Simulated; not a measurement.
# AsKO2, PBEsol: a self-consistent calculation at fixed positions

Program: an electronic-structure code (development build), plane waves with its own PAW datasets. The cell is a known structure type with other elements put in, at an estimated volume. It was generated, and needn't be a real material.

## Input

Lengths are in Å, energies in eV and positions fractional. Keys for the starting density, mixing and convergence are left out.

```yaml
crystal:
  lattice:
    - [1.819518, 3.151493, 0.0]
    - [-1.819518, 3.151493, 0.0]
    - [0.0, -2.100996, 6.490007]
  atoms:
    - { symbol: As, position: [0.0, 0.0, 0.0] }
    - { symbol: K, position: [0.5, 0.5, 0.5] }
    - { symbol: O, position: [0.73773, 0.73773, 0.21319] }
    - { symbol: O, position: [0.26227, 0.26227, 0.78681] }
kpoints:
  mp_grid: { grid: [6, 6, 3], shift: [0.0, 0.0, 0.5] }
magnetization:
  spin_polarized: false
scf:
  occupations: { method: fermi_dirac }
  lower_state_search: "off"
hamiltonian:
  pseudopotentials: { kind: paw }
  xc: pbesol
basis:
  ecutwfc: 420
```

## Result

- Free energy: -7448.3916 eV per cell, -1862.0979 eV per atom (its zero depends on the PAW datasets)
- Energy extrapolated to zero smearing: -7448.3902 eV per cell
- Valence electrons: 36
- k-points at the start of the run: 34
- Spin: not polarised

Electrons near each atom are the smooth valence density's integral over a sphere (radii in Å: As 1.40, K 1.40, O 0.95). The spheres may overlap, only waves up to 11 Å⁻¹ are summed, and the values aren't ionic charges.

| Atom | Electrons |
|---|---|
| As 1 | 13.23 |
| K 2 | 7.86 |
| O 3 | 5.39 |
| O 4 | 5.39 |

Long-wave Fourier components of the smooth valence density, as the integral over the cell of the density times exp(-iG·r), in electrons:

| h k l | d, Å | Re | Im |
|---|---|---|---|
| 0 0 1 | 6.490 | 8.34 | 0.00 |
| 0 0 2 | 3.245 | 7.25 | 0.00 |
| 0 1 0 | 3.111 | 4.10 | 0.00 |
| 1 1 -1 | 3.111 | 4.10 | 0.00 |
| 1 0 0 | 3.111 | 4.10 | 0.00 |
| 0 1 -1 | 2.998 | 6.08 | 0.00 |
| 1 0 -1 | 2.998 | 6.08 | 0.00 |
| 1 1 0 | 2.998 | 6.08 | 0.00 |
| 0 1 1 | 2.645 | 21.2 | 0.00 |
| 1 1 -2 | 2.645 | 21.2 | 0.00 |
| 1 0 1 | 2.645 | 21.2 | 0.00 |
| 0 1 -2 | 2.450 | 1.71 | 0.00 |
| 1 1 1 | 2.450 | 1.71 | 0.00 |
| 1 0 -2 | 2.450 | 1.71 | 0.00 |

This state isn't known to be the ground state.
